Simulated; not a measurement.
# Cu2O2Cl2, PBE0: a self-consistent calculation at fixed positions

Program: an electronic-structure code (development build), plane waves with its own PAW datasets. The cell is a known structure type with other elements put in, at an estimated volume. It was generated, and needn't be a real material.

## Input

Lengths are in Å, energies in eV and positions fractional. Keys for the starting density, mixing and convergence are left out.

```yaml
crystal:
  lattice:
    - [3.619726, 0.0, 0.0]
    - [0.0, 3.609726, 0.0]
    - [0.0, 0.0, 7.669419]
  atoms:
    - { symbol: Cu, position: [0.0, 0.5, 0.07], spin: 1.0 }
    - { symbol: Cu, position: [0.5, 0.0, 0.93], spin: -1.0 }
    - { symbol: O, position: [0.0, 0.0, 0.94] }
    - { symbol: O, position: [0.5, 0.5, 0.06] }
    - { symbol: Cl, position: [0.0, 0.0, 0.3] }
    - { symbol: Cl, position: [0.5, 0.5, 0.7] }
kpoints:
  mp_grid: { grid: [5, 5, 3], shift: [0, 0, 0] }
magnetization:
  spin_polarized: true
scf:
  occupations: { method: gaussian, width: 0.0241 }
hamiltonian:
  pseudopotentials: { kind: paw }
  xc: pbe0
basis:
  ecutwfc: 420
```

## Result

- Free energy: -16538.9002 eV per cell, -2756.4834 eV per atom (its zero depends on the PAW datasets)
- Energy extrapolated to zero smearing: -16538.9001 eV per cell
- Valence electrons: 64
- k-points at the start of the run: 18
- Spin: collinear
- Total spin moment of the cell: about 4.0 μB

Electrons near each atom are the smooth valence density's integral over a sphere (radii in Å: Cu 1.40, O 0.95, Cl 1.28). The spheres may overlap, only waves up to 11 Å⁻¹ are summed, and the values aren't ionic charges. The spin moments are the program's own, from other spheres that don't overlap.

| Atom | Electrons | Spin moment, μB |
|---|---|---|
| Cu 1 | 19.36 | 0.83 |
| Cu 2 | 19.35 | 0.86 |
| O 3 | 5.72 | 0.59 |
| O 4 | 5.71 | 0.63 |
| Cl 5 | 6.09 | 0.41 |
| Cl 6 | 6.08 | 0.44 |

Long-wave Fourier components of the smooth valence density, as its integral over the cell times exp(-iG·r), in electrons:

| h k l | d, Å | Re | Im |
|---|---|---|---|
| 0 0 1 | 7.669 | 39.3 | -0.02 |
| 0 0 2 | 3.835 | 19.8 | 0.03 |
| 1 0 0 | 3.620 | 0.04 | 0.00 |
| 1 0 1 | 3.273 | 0.02 | -16.6 |
| 1 0 -1 | 3.273 | 0.02 | 16.6 |
| 0 1 1 | 3.266 | 0.00 | 8.70 |
| 0 1 -1 | 3.266 | 0.00 | -8.70 |
| 1 0 2 | 2.632 | 0.00 | -12.1 |
| 1 0 -2 | 2.632 | 0.00 | 12.1 |
| 0 1 2 | 2.628 | -0.01 | 29.6 |
| 0 1 -2 | 2.628 | -0.01 | -29.6 |
| 0 0 3 | 2.557 | 14.4 | 0.02 |
| 1 1 0 | 2.556 | -13.6 | 0.00 |
| 1 -1 0 | 2.556 | -13.6 | 0.00 |

This state isn't known to be the ground state.
